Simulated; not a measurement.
# TaNaH3, PBE with spin-orbit coupling: a self-consistent calculation at fixed positions

Program: an electronic-structure code (development build), plane waves with its own PAW datasets. The cell is a known structure type with other elements put in, at an estimated volume. It was generated, and needn't be a real material.

## Input

Lengths are in Å, energies in eV and positions fractional. Keys for the starting density, mixing and convergence are left out.

```yaml
crystal:
  lattice:
    - [3.809177, 0.0, 0.0]
    - [0.0, 3.809177, 0.0]
    - [0.0, 0.0, 3.809177]
  atoms:
    - { symbol: Ta, position: [0.5, 0.5, 0.5] }
    - { symbol: Na, position: [0.0, 0.0, 0.0] }
    - { symbol: H, position: [0.5, 0.5, 0.0] }
    - { symbol: H, position: [0.0, 0.5, 0.5] }
    - { symbol: H, position: [0.5, 0.0, 0.5] }
kpoints:
  mp_grid: { grid: [5, 5, 5], shift: [0.5, 0.5, 0.5] }
magnetization:
  noncollinear: true
  spin_orbit: true
scf:
  occupations: { method: cold, width: 0.0131 }
hamiltonian:
  pseudopotentials: { kind: paw_fr }
  xc: pbe
basis:
  ecutwfc: 420
```

## Result

- Free energy: -11487.8020 eV per cell, -2297.5604 eV per atom (its zero depends on the PAW datasets)
- Energy extrapolated to zero smearing: -11487.8022 eV per cell
- Valence electrons: 25
- k-points at the start of the run: 10
- Spin: spinor wavefunctions, with every site's spin moment under 0.01 μB

Electrons near each atom are the smooth valence density's integral over a sphere (radii in Å: Ta 1.40, Na 1.40, H 0.66). The spheres may overlap, only waves up to 11 Å⁻¹ are summed, and the values aren't ionic charges.

| Atom | Electrons |
|---|---|
| Ta 1 | 11.14 |
| Na 2 | 8.35 |
| H 3 | 0.72 |
| H 4 | 0.72 |
| H 5 | 0.72 |

Long-wave Fourier components of the smooth valence density, as its integral over the cell times exp(-iG·r), in electrons:

| h k l | d, Å | Re | Im |
|---|---|---|---|
| 0 0 1 | 3.809 | -1.76 | 0.00 |
| 0 1 0 | 3.809 | -1.76 | 0.00 |
| 1 0 0 | 3.809 | -1.76 | 0.00 |
| 0 1 1 | 2.693 | 11.3 | 0.00 |
| 0 1 -1 | 2.693 | 11.3 | 0.00 |
| 1 0 1 | 2.693 | 11.3 | 0.00 |
| 1 0 -1 | 2.693 | 11.3 | 0.00 |
| 1 1 0 | 2.693 | 11.3 | 0.00 |
| 1 -1 0 | 2.693 | 11.3 | 0.00 |
| 1 1 1 | 2.199 | 3.08 | 0.00 |
| 1 1 -1 | 2.199 | 3.08 | 0.00 |
| 1 -1 1 | 2.199 | 3.08 | 0.00 |
| 1 -1 -1 | 2.199 | 3.08 | 0.00 |
| 0 0 2 | 1.905 | 9.63 | 0.00 |

A later search on this cell and these settings reached a state 6.6 meV per atom lower, so the state above isn't the ground state.
